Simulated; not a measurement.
# C4O4, r2SCAN: a self-consistent calculation at fixed positions

Program: an electronic-structure code (development build), plane waves with its own PAW datasets. The cell is strained, with displaced atoms. It was generated, and needn't be a real material.

## Input

Lengths are in Å, energies in eV and positions fractional. Keys for the starting density, mixing and convergence are left out.

```yaml
crystal:
  lattice:
    - [5.78989876, 0.08304786, -0.0974555]
    - [0.08304786, 5.83385397, 0.01325854]
    - [-0.0974555, 0.01325854, 5.87016391]
  atoms:
    - { symbol: C, position: [0.96584698, 0.96847832, 0.9571626] }
    - { symbol: C, position: [0.54453885, 0.04017413, 0.44182782] }
    - { symbol: C, position: [0.46843606, 0.54725259, 0.04022571] }
    - { symbol: C, position: [0.03778222, 0.46005722, 0.5285826] }
    - { symbol: O, position: [0.07772736, 0.06296982, 0.08555406] }
    - { symbol: O, position: [0.41960911, 0.94347495, 0.5505445] }
    - { symbol: O, position: [0.55936211, 0.42464985, 0.92086148] }
    - { symbol: O, position: [0.92814722, 0.54345543, 0.42321274] }
kpoints:
  mp_grid: { grid: [3, 3, 3], shift: [0.5, 0.5, 0.0] }
magnetization:
  spin_polarized: false
scf:
  occupations: { method: fermi_dirac, width: 0.1116 }
  lower_state_search: "off"
hamiltonian:
  pseudopotentials: { kind: paw }
  xc: r2scan
basis:
  ecutwfc: 500
```

## Result

- Free energy: -3271.8201 eV per cell, -408.9775 eV per atom (its zero depends on the PAW datasets)
- Energy extrapolated to zero smearing: -3271.8201 eV per cell
- Valence electrons: 40
- k-points at the start of the run: 14
- Spin: not polarised

Electrons near each atom are the smooth valence density's integral over a sphere (radii in Å: C 1.06, O 0.95). The spheres may overlap, only waves up to 11 Å⁻¹ are summed, and the values aren't ionic charges.

| Atom | Electrons |
|---|---|
| C 1 | 4.71 |
| C 2 | 4.67 |
| C 3 | 4.70 |
| C 4 | 5.62 |
| O 5 | 6.01 |
| O 6 | 5.99 |
| O 7 | 6.00 |
| O 8 | 6.32 |

Long-wave Fourier components of the smooth valence density, as its integral over the cell times exp(-iG·r), in electrons:

| h k l | d, Å | Re | Im |
|---|---|---|---|
| 0 0 1 | 5.868 | -0.54 | -1.53 |
| 0 1 0 | 5.832 | 0.12 | -1.29 |
| 1 0 0 | 5.786 | -0.09 | -0.68 |
| 1 0 -1 | 4.191 | -0.21 | 4.93 |
| 1 1 0 | 4.168 | 0.06 | -5.74 |
| 0 1 1 | 4.147 | 0.27 | -4.61 |
| 0 1 -1 | 4.126 | -0.03 | -2.86 |
| 1 0 1 | 4.052 | -0.56 | -4.95 |
| 1 -1 0 | 4.050 | -0.43 | -5.31 |
| 1 1 -1 | 3.431 | 23.8 | -1.03 |
| 1 -1 -1 | 3.376 | 22.5 | -0.12 |
| 1 1 1 | 3.365 | 20.9 | 2.97 |
| 1 -1 1 | 3.292 | 22.7 | -0.13 |
| 0 0 2 | 2.934 | 17.2 | 1.48 |

This state isn't known to be the ground state.
